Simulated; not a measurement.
# O4S2Cu4, r2SCAN: a self-consistent calculation at fixed positions

Program: an electronic-structure code (development build), plane waves with its own PAW datasets. The cell is a slab in vacuum. It was generated, and needn't be a real material.

## Input

Lengths are in Å, energies in eV and positions fractional. Keys for the starting density, mixing and convergence are left out.

```yaml
crystal:
  lattice:
    - [3.417619, 0.0, 0.0]
    - [1.671086, -2.854397, 0.0]
    - [0.0, 0.0, 24.269094]
  atoms:
    - { symbol: O, position: [0.327484, 0.30596, 0.435702] }
    - { symbol: O, position: [0.667371, 0.710371, 0.183083] }
    - { symbol: O, position: [0.281475, 0.338993, 0.125203] }
    - { symbol: O, position: [0.623521, 0.687047, 0.374115] }
    - { symbol: S, position: [0.932301, 0.048928, 0.035019] }
    - { symbol: S, position: [0.982164, 0.024133, 0.270214] }
    - { symbol: Cu, position: [0.216555, 0.39885, 0.341987], spin: 1.0 }
    - { symbol: Cu, position: [0.684932, 0.692143, 0.109474], spin: -1.0 }
    - { symbol: Cu, position: [0.304716, 0.350942, 0.209336], spin: 1.0 }
    - { symbol: Cu, position: [0.591079, 0.650444, 0.45092], spin: -1.0 }
kpoints:
  mp_grid: { grid: [6, 6, 1], shift: [0.0, 0.5, 0.0] }
magnetization:
  spin_polarized: true
scf:
  occupations: { method: fermi_dirac, width: 0.0106 }
hamiltonian:
  pseudopotentials: { kind: paw }
  xc: r2scan
basis:
  ecutwfc: 500
```

## Result

- Free energy: -30599.6321 eV per cell, -3059.9632 eV per atom (its zero depends on the PAW datasets)
- Energy extrapolated to zero smearing: -30599.6310 eV per cell
- Valence electrons: 112
- k-points at the start of the run: 18
- Spin: collinear
- Total spin moment of the cell: about 0.2 μB

Electrons near each atom are the smooth valence density's integral over a sphere (radii in Å: O 0.95, S 1.32, Cu 1.40). The spheres may overlap, only waves up to 11 Å⁻¹ are summed, and the values aren't ionic charges. The spin moments are the program's own, from other spheres that don't overlap.

| Atom | Electrons | Spin moment, μB |
|---|---|---|
| O 1 | 5.63 | -0.35 |
| O 2 | 5.68 | 0.21 |
| O 3 | 5.65 | 0.34 |
| O 4 | 5.60 | -0.51 |
| S 5 | 4.93 | 0.83 |
| S 6 | 5.30 | 0.01 |
| Cu 7 | 18.54 | -0.43 |
| Cu 8 | 19.53 | 0.14 |
| Cu 9 | 18.98 | 0.36 |
| Cu 10 | 19.12 | -0.56 |

Long-wave Fourier components of the smooth valence density, as its integral over the cell times exp(-iG·r), in electrons:

| h k l | d, Å | Re | Im |
|---|---|---|---|
| 0 0 1 | 24.269 | -6.95 | -75.3 |
| 0 0 2 | 12.134 | -5.24 | -0.61 |
| 0 0 3 | 8.090 | -15.4 | -30.4 |
| 0 0 4 | 6.067 | -17.8 | 16.9 |
| 0 0 5 | 4.854 | 1.68 | -2.26 |
| 0 0 6 | 4.045 | -0.07 | 7.03 |
| 0 0 7 | 3.467 | -10.9 | -11.0 |
| 0 0 8 | 3.034 | -8.03 | 40.8 |
| 1 0 0 | 2.949 | -23.1 | -6.76 |
| 1 0 1 | 2.928 | -3.94 | 20.0 |
| 1 0 -1 | 2.928 | 21.1 | -4.16 |
| 1 1 0 | 2.915 | -34.1 | -3.43 |
| 1 1 1 | 2.894 | 4.07 | 31.9 |
| 1 1 -1 | 2.894 | -8.91 | -22.6 |

This state isn't known to be the ground state.
